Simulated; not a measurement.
# TaSSe, r2SCAN: a self-consistent calculation at fixed positions

Program: an electronic-structure code (development build), plane waves with its own PAW datasets. The cell is a crystal's, with a point defect. It was generated, and needn't be a real material.

## Input

Lengths are in Å, energies in eV and positions fractional. Keys for the starting density, mixing and convergence are left out.

```yaml
crystal:
  lattice:
    - [-3.259368, 0.001214, -0.001881]
    - [1.636377, -0.028188, 11.624281]
    - [1.628625, 2.851263, -0.005824]
  atoms:
    - { symbol: Ta, position: [0.049141, 0.001843, 0.030442] }
    - { symbol: S, position: [0.283636, 0.862481, 0.69007] }
    - { symbol: Se, position: [0.410913, 0.128497, 0.661083] }
kpoints:
  mp_grid: { grid: [6, 2, 6], shift: [0.5, 0.5, 0.5] }
magnetization:
  spin_polarized: false
scf:
  occupations: { method: cold, width: 0.0152 }
  lower_state_search: "off"
hamiltonian:
  pseudopotentials: { kind: paw }
  xc: r2scan
basis:
  ecutwfc: 500
```

## Result

- Free energy: -16330.4836 eV per cell, -5443.4945 eV per atom (its zero depends on the PAW datasets)
- Energy extrapolated to zero smearing: -16330.4837 eV per cell
- Valence electrons: 35
- k-points at the start of the run: 36
- Spin: not polarised

Electrons near each atom are the smooth valence density's integral over a sphere (radii in Å: Ta 1.40, S 1.32, Se 1.40). The spheres may overlap, only waves up to 11 Å⁻¹ are summed, and the values aren't ionic charges.

| Atom | Electrons |
|---|---|
| Ta 1 | 11.61 |
| S 2 | 5.47 |
| Se 3 | 15.60 |

Long-wave Fourier components of the smooth valence density, as the integral over the cell of the density times exp(-iG·r), in electrons:

| h k l | d, Å | Re | Im |
|---|---|---|---|
| 0 1 0 | 11.623 | 26.7 | -7.01 |
| 0 2 0 | 5.812 | 9.15 | -9.71 |
| 0 3 0 | 3.874 | -4.10 | -6.63 |
| 0 4 0 | 2.906 | -6.72 | -0.12 |
| 0 0 1 | 2.852 | -0.41 | 10.1 |
| 1 -1 0 | 2.811 | 1.64 | -13.2 |
| 1 0 0 | 2.809 | -3.59 | -9.72 |
| 1 0 -1 | 2.809 | 4.08 | 11.1 |
| 1 -1 -1 | 2.808 | -1.82 | 8.93 |
| 0 1 -1 | 2.773 | -3.23 | -3.09 |
| 0 1 1 | 2.767 | 6.23 | 9.59 |
| 1 -2 0 | 2.662 | 9.18 | -9.15 |
| 1 1 -1 | 2.659 | 10.8 | 5.69 |
| 1 -2 -1 | 2.656 | -3.06 | 0.59 |

This state isn't known to be the ground state.
